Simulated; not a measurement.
# Yb2Zn2Sn2, a composed functional: a self-consistent calculation at fixed positions

Program: an electronic-structure code (development build), plane waves with its own PAW datasets. The cell is strained, with displaced atoms. It was generated, and needn't be a real material.

## Input

Lengths are in Å, energies in eV and positions fractional. Keys for the starting density, mixing and convergence are left out.

```yaml
crystal:
  lattice:
    - [2.352014, 4.103029, 0.039102]
    - [-2.33058, 4.090654, 0.014091]
    - [0.040218, 0.049386, 7.623752]
  atoms:
    - { symbol: Yb, position: [0.995783, 0.002424, 0.246186] }
    - { symbol: Yb, position: [0.001768, 0.007246, 0.750945] }
    - { symbol: Zn, position: [0.321547, 0.336933, 0.061199] }
    - { symbol: Zn, position: [0.656459, 0.676001, 0.560607] }
    - { symbol: Sn, position: [0.332066, 0.33516, 0.483199] }
    - { symbol: Sn, position: [0.661349, 0.654047, 0.984397] }
kpoints:
  mp_grid: { grid: [3, 3, 1], shift: [0, 0, 0] }
magnetization:
  spin_polarized: false
scf:
  occupations: { method: fermi_dirac, width: 0.0571 }
hamiltonian:
  pseudopotentials: { kind: paw }
  xc:
    exchange: hjs_pbesol
    correlation: pbesol
    exx: { coeff: 0.229, omega: 0.24 }
basis:
  ecutwfc: 420
```

## Result

The hybrid ran on the mesh above. Its free energy and density were then corrected to a 5×5×3 mesh, by adding the change that a PBEsol run showed between the two meshes.

- Free energy: -45935.9962 eV per cell, -7655.9994 eV per atom (its zero depends on the PAW datasets)
- Valence electrons: 100
- k-points at the start of the run: 5
- Spin: not polarised

Electrons near each atom are the smooth valence density's integral over a sphere (radii in Å: Yb 1.40, Zn 1.40, Sn 1.40). The spheres may overlap, only waves up to 11 Å⁻¹ are summed, and the values aren't ionic charges.

| Atom | Electrons |
|---|---|
| Yb 1 | 22.13 |
| Yb 2 | 22.12 |
| Zn 3 | 11.23 |
| Zn 4 | 11.22 |
| Sn 5 | 12.33 |
| Sn 6 | 12.34 |

Long-wave Fourier components of the smooth valence density, as its integral over the cell times exp(-iG·r), in electrons:

| h k l | d, Å | Re | Im |
|---|---|---|---|
| 0 0 1 | 7.623 | 0.66 | -0.13 |
| 1 1 0 | 4.096 | 19.0 | -1.67 |
| 1 0 0 | 4.074 | 18.2 | -0.59 |
| 0 1 0 | 4.056 | 17.7 | -1.15 |
| 0 0 2 | 3.812 | -4.44 | -9.88 |
| 1 1 1 | 3.628 | 9.97 | -1.84 |
| 1 0 1 | 3.617 | -5.77 | 0.91 |
| 1 1 -1 | 3.589 | -7.83 | -2.36 |
| 0 1 -1 | 3.585 | 6.55 | 0.55 |
| 0 1 1 | 3.577 | -7.74 | 1.00 |
| 1 0 -1 | 3.570 | 8.21 | 1.62 |
| 1 1 2 | 2.809 | -44.7 | 3.99 |
| 1 0 2 | 2.805 | -45.4 | 2.64 |
| 0 1 -2 | 2.781 | -45.5 | -2.20 |

This state isn't known to be the ground state.
